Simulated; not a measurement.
# NdRbO2, PBE +U: a self-consistent calculation at fixed positions

Program: an electronic-structure code (development build), plane waves with its own PAW datasets. The cell is strained, with displaced atoms. It was generated, and needn't be a real material.

## Input

Lengths are in Å, energies in eV and positions fractional. Keys for the starting density, mixing and convergence are left out.

```yaml
crystal:
  lattice:
    - [1.789943, 3.15575, -0.014204]
    - [-1.830575, 3.179209, -0.020627]
    - [0.025067, -2.14773, 6.553914]
  atoms:
    - { symbol: Nd, position: [0.482914, 0.515161, 0.505013], spin: 3.0 }
    - { symbol: Rb, position: [0.971157, 0.021087, 0.993894] }
    - { symbol: O, position: [0.225593, 0.241942, 0.666251] }
    - { symbol: O, position: [0.761748, 0.795944, 0.337733] }
kpoints:
  mp_grid: { grid: [6, 6, 3], shift: [0.5, 0.0, 0.5] }
magnetization:
  spin_polarized: true
scf:
  occupations: { method: cold, width: 0.2682 }
hamiltonian:
  pseudopotentials: { kind: paw }
  xc: pbe
  hubbard:
    sites: [{ species: Nd, l: f, u_eff: 7.15 }]
    projectors: all-electron-ortho-atomic
basis:
  ecutwfc: 420
```

## Result

- Free energy: -11737.2867 eV per cell, -2934.3217 eV per atom (its zero depends on the PAW datasets)
- Energy extrapolated to zero smearing: -11737.2867 eV per cell
- Valence electrons: 35
- k-points at the start of the run: 54
- Spin: collinear
- Total spin moment of the cell: about 3.0 μB

Electrons near each atom are the smooth valence density's integral over a sphere (radii in Å: Nd 1.40, Rb 1.40, O 0.95). The spheres may overlap, only waves up to 11 Å⁻¹ are summed, and the values aren't ionic charges. The spin moments are the program's own, from other spheres that don't overlap.

| Atom | Electrons | Spin moment, μB |
|---|---|---|
| Nd 1 | 11.62 | 2.86 |
| Rb 2 | 7.50 | 0.00 |
| O 3 | 5.68 | -0.03 |
| O 4 | 5.66 | -0.03 |

Eigenvalues of the Hubbard occupation matrices (spin up; spin down):

- Nd 1 4f: 0.00 0.02 0.02 0.04 0.99 0.99 0.99; 0.00 0.01 0.01 0.01 0.02 0.02 0.03

Long-wave Fourier components of the smooth valence density, as its integral over the cell times exp(-iG·r), in electrons:

| h k l | d, Å | Re | Im |
|---|---|---|---|
| 0 0 1 | 6.542 | -10.2 | 0.71 |
| 0 0 2 | 3.271 | 7.17 | 0.00 |
| 1 1 -1 | 3.132 | -0.06 | -0.41 |
| 0 1 0 | 3.116 | -0.88 | -0.12 |
| 1 0 0 | 3.086 | -1.39 | 0.10 |
| 0 1 -1 | 3.016 | 2.15 | -0.22 |
| 1 1 0 | 3.004 | 1.92 | 0.98 |
| 1 0 -1 | 2.981 | 2.19 | 1.05 |
| 1 1 -2 | 2.674 | 15.1 | -0.01 |
| 0 1 1 | 2.647 | 15.3 | -1.88 |
| 1 0 1 | 2.633 | 15.5 | 1.34 |
| 0 1 -2 | 2.472 | 4.14 | -1.05 |
| 1 1 1 | 2.452 | 3.74 | -0.16 |
| 1 0 -2 | 2.448 | 4.49 | -0.10 |

This state isn't known to be the ground state. An open f shell has many self-consistent states, and a run often ends in a higher one.
